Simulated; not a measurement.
# Ba2WO6Fe, PBE: a self-consistent calculation at fixed positions

Program: an electronic-structure code (development build), plane waves with its own PAW datasets. The cell is a slab in vacuum. It was generated, and needn't be a real material.

## Input

Lengths are in Å, energies in eV and positions fractional. Keys for the starting density, mixing and convergence are left out.

```yaml
crystal:
  lattice:
    - [8.17643, 0.0, 0.0]
    - [0.174524, -5.798127, 0.0]
    - [0.0, 0.0, 18.86039844]
  atoms:
    - { symbol: Ba, position: [0.634916, 0.867979, 0.54932023] }
    - { symbol: Ba, position: [0.158099, 0.842904, 0.54206301] }
    - { symbol: W, position: [0.395732, 0.367062, 0.54653367], spin: 1.0 }
    - { symbol: O, position: [0.394945, 0.608448, 0.46443852] }
    - { symbol: O, position: [0.621141, 0.399359, 0.54887651] }
    - { symbol: O, position: [0.88416, 0.681898, 0.45067977] }
    - { symbol: O, position: [0.148432, 0.379759, 0.54544007] }
    - { symbol: O, position: [0.878313, 0.105101, 0.45604742] }
    - { symbol: O, position: [0.417288, 0.165944, 0.47920691] }
    - { symbol: Fe, position: [0.929954, 0.400703, 0.5380941], spin: 4.0 }
kpoints:
  mp_grid: { grid: [3, 3, 1], shift: [0.0, 0.0, 0.0] }
magnetization:
  spin_polarized: true
scf:
  occupations: { method: fermi_dirac }
hamiltonian:
  pseudopotentials: { kind: paw }
  xc: pbe
efield:
  axis: 3
  dipole_correction: true
basis:
  ecutwfc: 420
```

## Result

- Free energy: -30162.8570 eV per cell, -3016.2857 eV per atom (its zero depends on the PAW datasets)
- Energy extrapolated to zero smearing: -30162.7744 eV per cell
- Valence electrons: 86
- k-points at the start of the run: 5
- Spin: collinear
- Total spin moment of the cell: about 4.1 μB

Electrons near each atom are the smooth valence density's integral over a sphere (radii in Å: Ba 1.40, W 1.40, O 0.95, Fe 1.40). The spheres may overlap, only waves up to 11 Å⁻¹ are summed, and the values aren't ionic charges. The spin moments are the program's own, from other spheres that don't overlap.

| Atom | Electrons | Spin moment, μB |
|---|---|---|
| Ba 1 | 7.33 | -0.03 |
| Ba 2 | 7.35 | -0.03 |
| W 3 | 13.22 | -0.10 |
| O 4 | 5.45 | -0.12 |
| O 5 | 5.65 | 0.01 |
| O 6 | 5.27 | 0.83 |
| O 7 | 5.71 | 0.05 |
| O 8 | 5.26 | 0.92 |
| O 9 | 5.70 | 0.01 |
| Fe 10 | 15.39 | 2.82 |

Long-wave Fourier components of the smooth valence density, as its integral over the cell times exp(-iG·r), in electrons:

| h k l | d, Å | Re | Im |
|---|---|---|---|
| 0 0 1 | 18.860 | -81.5 | 10.8 |
| 0 0 2 | 9.430 | 69.3 | -19.2 |
| 1 0 0 | 8.173 | 0.93 | -1.10 |
| 1 0 1 | 7.499 | 0.88 | -0.16 |
| 1 0 -1 | 7.499 | -2.94 | 2.39 |
| 0 0 3 | 6.287 | -52.1 | 24.0 |
| 1 0 2 | 6.176 | -2.14 | 0.69 |
| 1 0 -2 | 6.176 | 4.53 | -3.10 |
| 0 1 0 | 5.798 | -18.8 | -12.6 |
| 0 1 1 | 5.542 | 22.3 | 7.27 |
| 0 1 -1 | 5.542 | 13.7 | 17.1 |
| 1 0 3 | 4.983 | 2.86 | -0.07 |
| 1 0 -3 | 4.983 | -5.17 | 3.01 |
| 0 1 2 | 4.939 | -23.7 | -1.81 |

This state isn't known to be the ground state.
